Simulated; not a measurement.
# N2Bi2Ca6, PBE: a self-consistent calculation at fixed positions

Program: an electronic-structure code (development build), plane waves with its own PAW datasets. The cell is strained, with displaced atoms. It was generated, and needn't be a real material.

## Input

Lengths are in Å, energies in eV and positions fractional. Keys for the starting density, mixing and convergence are left out.

```yaml
crystal:
  lattice:
    - [4.818695, -0.213647, -4.75756]
    - [-0.133889, 5.014096, 0.079758]
    - [4.709548, -0.054132, 4.648413]
  atoms:
    - { symbol: "N", position: [0.993199, 0.480394, 0.487048], spin: 0.1 }
    - { symbol: "N", position: [0.507253, 0.506599, 0.027598], spin: 0.1 }
    - { symbol: Bi, position: [0.984095, 0.016581, 0.977043], spin: 0.1 }
    - { symbol: Bi, position: [0.483382, 0.00577, 0.489149], spin: 0.1 }
    - { symbol: Ca, position: [0.225239, 0.467194, 0.760842], spin: 0.1 }
    - { symbol: Ca, position: [0.760399, 0.496276, 0.27294], spin: 0.1 }
    - { symbol: Ca, position: [0.991739, 0.004912, 0.491184], spin: 0.1 }
    - { symbol: Ca, position: [0.509994, 0.957639, 0.992378], spin: 0.1 }
    - { symbol: Ca, position: [0.267255, 0.459361, 0.259415], spin: 0.1 }
    - { symbol: Ca, position: [0.739872, 0.467179, 0.754695], spin: 0.1 }
kpoints:
  mp_grid: { grid: [3, 4, 3], shift: [0.5, 0.0, 0.5] }
magnetization:
  spin_polarized: true
scf:
  occupations: { method: fermi_dirac, width: 0.0744 }
hamiltonian:
  pseudopotentials: { kind: paw }
  xc: pbe
basis:
  ecutwfc: 420
total_charge: -1.0
```

## Result

- Free energy: -36460.7937 eV per cell, -3646.0794 eV per atom (its zero depends on the PAW datasets)
- Energy extrapolated to zero smearing: -36460.7723 eV per cell
- Valence electrons: 101
- k-points at the start of the run: 19
- Spin: collinear, with every site's spin moment under 0.01 μB

Electrons near each atom are the smooth valence density's integral over a sphere (radii in Å: N 1.02, Bi 1.40, Ca 1.40). The spheres may overlap, only waves up to 11 Å⁻¹ are summed, and the values aren't ionic charges.

| Atom | Electrons |
|---|---|
| N 1 | 4.83 |
| N 2 | 4.80 |
| Bi 3 | 13.09 |
| Bi 4 | 13.07 |
| Ca 5 | 8.62 |
| Ca 6 | 8.78 |
| Ca 7 | 8.62 |
| Ca 8 | 8.64 |
| Ca 9 | 8.73 |
| Ca 10 | 8.65 |

Long-wave Fourier components of the smooth valence density, as its integral over the cell times exp(-iG·r), in electrons:

| h k l | d, Å | Re | Im |
|---|---|---|---|
| 1 0 0 | 6.761 | 0.41 | 1.49 |
| 0 0 1 | 6.616 | -1.05 | -0.24 |
| 0 1 0 | 5.006 | -1.00 | -5.58 |
| 1 0 1 | 4.758 | -1.77 | 4.59 |
| 1 0 -1 | 4.700 | -1.15 | -1.57 |
| 1 -1 0 | 4.147 | 1.50 | 3.50 |
| 0 1 -1 | 4.022 | -0.55 | 0.21 |
| 0 1 1 | 3.963 | 1.33 | 3.89 |
| 1 1 0 | 3.910 | -1.67 | -3.34 |
| 1 -1 1 | 3.546 | 13.1 | 3.83 |
| 1 -1 -1 | 3.483 | 14.5 | 6.47 |
| 2 0 0 | 3.381 | 13.5 | 2.93 |
| 1 1 -1 | 3.373 | 13.1 | -1.29 |
| 1 1 1 | 3.359 | 13.2 | 1.75 |

This state isn't known to be the ground state.
